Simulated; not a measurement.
# Ti4Ru2Si4, r2SCAN: a self-consistent calculation at fixed positions

Program: an electronic-structure code (development build), plane waves with its own PAW datasets. The cell is a known structure type with other elements put in, at an estimated volume. It was generated, and needn't be a real material.

## Input

Lengths are in Å, energies in eV and positions fractional. Keys for the starting density, mixing and convergence are left out.

```yaml
crystal:
  lattice:
    - [6.510135, 0.0, 0.0]
    - [0.0, 6.510135, 0.0]
    - [0.0, 0.0, 3.519977]
  atoms:
    - { symbol: Ti, position: [0.18, 0.68, 0.5] }
    - { symbol: Ti, position: [0.32, 0.18, 0.5] }
    - { symbol: Ti, position: [0.82, 0.32, 0.5] }
    - { symbol: Ti, position: [0.68, 0.82, 0.5] }
    - { symbol: Ru, position: [0.0, 0.0, 0.0] }
    - { symbol: Ru, position: [0.5, 0.5, 0.0] }
    - { symbol: Si, position: [0.389, 0.889, 0.0] }
    - { symbol: Si, position: [0.111, 0.389, 0.0] }
    - { symbol: Si, position: [0.611, 0.111, 0.0] }
    - { symbol: Si, position: [0.889, 0.611, 0.0] }
kpoints:
  mp_grid: { grid: [3, 3, 5], shift: [0.0, 0.0, 0.5] }
magnetization:
  spin_polarized: false
scf:
  occupations: { method: fermi_dirac }
  lower_state_search: "off"
hamiltonian:
  pseudopotentials: { kind: paw }
  xc: r2scan
basis:
  ecutwfc: 500
```

## Result

- Free energy: -24361.3508 eV per cell, -2436.1351 eV per atom (its zero depends on the PAW datasets)
- Energy extrapolated to zero smearing: -24361.2031 eV per cell
- Valence electrons: 96
- k-points at the start of the run: 9
- Spin: not polarised

Electrons near each atom are the smooth valence density's integral over a sphere (radii in Å: Ti 1.40, Ru 1.40, Si 1.40). The spheres may overlap, only waves up to 11 Å⁻¹ are summed, and the values aren't ionic charges.

| Atom | Electrons |
|---|---|
| Ti 1 | 10.97 |
| Ti 2 | 10.97 |
| Ti 3 | 10.97 |
| Ti 4 | 10.97 |
| Ru 5 | 15.09 |
| Ru 6 | 15.09 |
| Si 7 | 4.04 |
| Si 8 | 4.04 |
| Si 9 | 4.04 |
| Si 10 | 4.04 |

Long-wave Fourier components of the smooth valence density, as its integral over the cell times exp(-iG·r), in electrons:

| h k l | d, Å | Re | Im |
|---|---|---|---|
| 1 1 0 | 4.603 | 13.1 | 0.00 |
| 1 -1 0 | 4.603 | 13.1 | 0.00 |
| 0 0 1 | 3.520 | -4.30 | 0.00 |
| 0 2 0 | 3.255 | 2.11 | 0.00 |
| 2 0 0 | 3.255 | 2.11 | 0.00 |
| 1 2 0 | 2.911 | -17.2 | 0.00 |
| 1 -2 0 | 2.911 | 17.2 | 0.00 |
| 2 1 0 | 2.911 | 17.2 | 0.00 |
| 2 -1 0 | 2.911 | -17.2 | 0.00 |
| 1 1 1 | 2.796 | 20.8 | 0.00 |
| 1 1 -1 | 2.796 | 20.8 | 0.00 |
| 1 -1 1 | 2.796 | 20.8 | 0.00 |
| 1 -1 -1 | 2.796 | 20.8 | 0.00 |
| 0 2 1 | 2.390 | 30.2 | 0.00 |

This state isn't known to be the ground state.
